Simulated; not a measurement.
# Ce3Au9, a composed functional: a self-consistent calculation at fixed positions

Program: an electronic-structure code (development build), plane waves with its own PAW datasets. The cell is a slab in vacuum. It was generated, and needn't be a real material.

## Input

Lengths are in Å, energies in eV and positions fractional. Keys for the starting density, mixing and convergence are left out.

```yaml
crystal:
  lattice:
    - [6.025011, 0.0, 0.0]
    - [0.0211, -4.297634, 0.0]
    - [0.0, 0.0, 24.91041793]
  atoms:
    - { symbol: Ce, position: [0.601038, 0.002598, 0.41476611] }
    - { symbol: Ce, position: [0.130581, 0.051247, 0.53716353] }
    - { symbol: Ce, position: [0.609738, 0.905332, 0.65737577] }
    - { symbol: Au, position: [0.121837, 0.008992, 0.40743116] }
    - { symbol: Au, position: [0.61341, 0.07339, 0.52811247] }
    - { symbol: Au, position: [0.071121, 0.036561, 0.6587773] }
    - { symbol: Au, position: [0.892199, 0.458882, 0.35583051] }
    - { symbol: Au, position: [0.325583, 0.493619, 0.47575215] }
    - { symbol: Au, position: [0.849665, 0.526768, 0.60209601] }
    - { symbol: Au, position: [0.392603, 0.534304, 0.3412227] }
    - { symbol: Au, position: [0.870687, 0.548309, 0.47358179] }
    - { symbol: Au, position: [0.38738, 0.562218, 0.5866319] }
kpoints:
  mp_grid: { grid: [3, 4, 1], shift: [0.5, 0.0, 0.0] }
magnetization:
  spin_polarized: false
scf:
  occupations: { method: fermi_dirac }
  lower_state_search: "off"
hamiltonian:
  pseudopotentials: { kind: paw }
  xc:
    exchange: { pbe: { weight: 1.0, kappa: 0.484, mu: 0.2284 } }
    correlation: pbe
efield:
  axis: 3
  dipole_correction: true
basis:
  ecutwfc: 420
```

## Result

- Free energy: -138021.9920 eV per cell, -11501.8327 eV per atom (its zero depends on the PAW datasets)
- Energy extrapolated to zero smearing: -138021.5751 eV per cell
- Valence electrons: 207
- k-points at the start of the run: 7
- Spin: not polarised

Electrons near each atom are the smooth valence density's integral over a sphere (radii in Å: Ce 1.40, Au 1.40). The spheres may overlap, only waves up to 11 Å⁻¹ are summed, and the values aren't ionic charges.

| Atom | Electrons |
|---|---|
| Ce 1 | 9.38 |
| Ce 2 | 9.48 |
| Ce 3 | 9.50 |
| Au 4 | 17.85 |
| Au 5 | 17.95 |
| Au 6 | 17.82 |
| Au 7 | 17.75 |
| Au 8 | 18.00 |
| Au 9 | 17.97 |
| Au 10 | 17.69 |
| Au 11 | 17.91 |
| Au 12 | 18.01 |

Long-wave Fourier components of the smooth valence density, as its integral over the cell times exp(-iG·r), in electrons:

| h k l | d, Å | Re | Im |
|---|---|---|---|
| 0 0 1 | 24.910 | -163 | -0.28 |
| 0 0 2 | 12.455 | 64.8 | 0.39 |
| 0 0 3 | 8.303 | 17.5 | 0.53 |
| 0 0 4 | 6.228 | -38.6 | -2.37 |
| 1 0 0 | 6.025 | 7.46 | -3.50 |
| 1 0 1 | 5.856 | -9.18 | 4.53 |
| 1 0 -1 | 5.856 | 2.34 | -0.75 |
| 1 0 2 | 5.424 | 2.43 | 3.99 |
| 1 0 -2 | 5.424 | -14.3 | -1.76 |
| 0 0 5 | 4.982 | 10.0 | 2.63 |
| 1 0 3 | 4.877 | 6.95 | -17.1 |
| 1 0 -3 | 4.877 | 21.5 | 12.5 |
| 1 0 4 | 4.330 | -11.3 | 23.8 |
| 1 0 -4 | 4.330 | -20.1 | -21.8 |

This state isn't known to be the ground state.
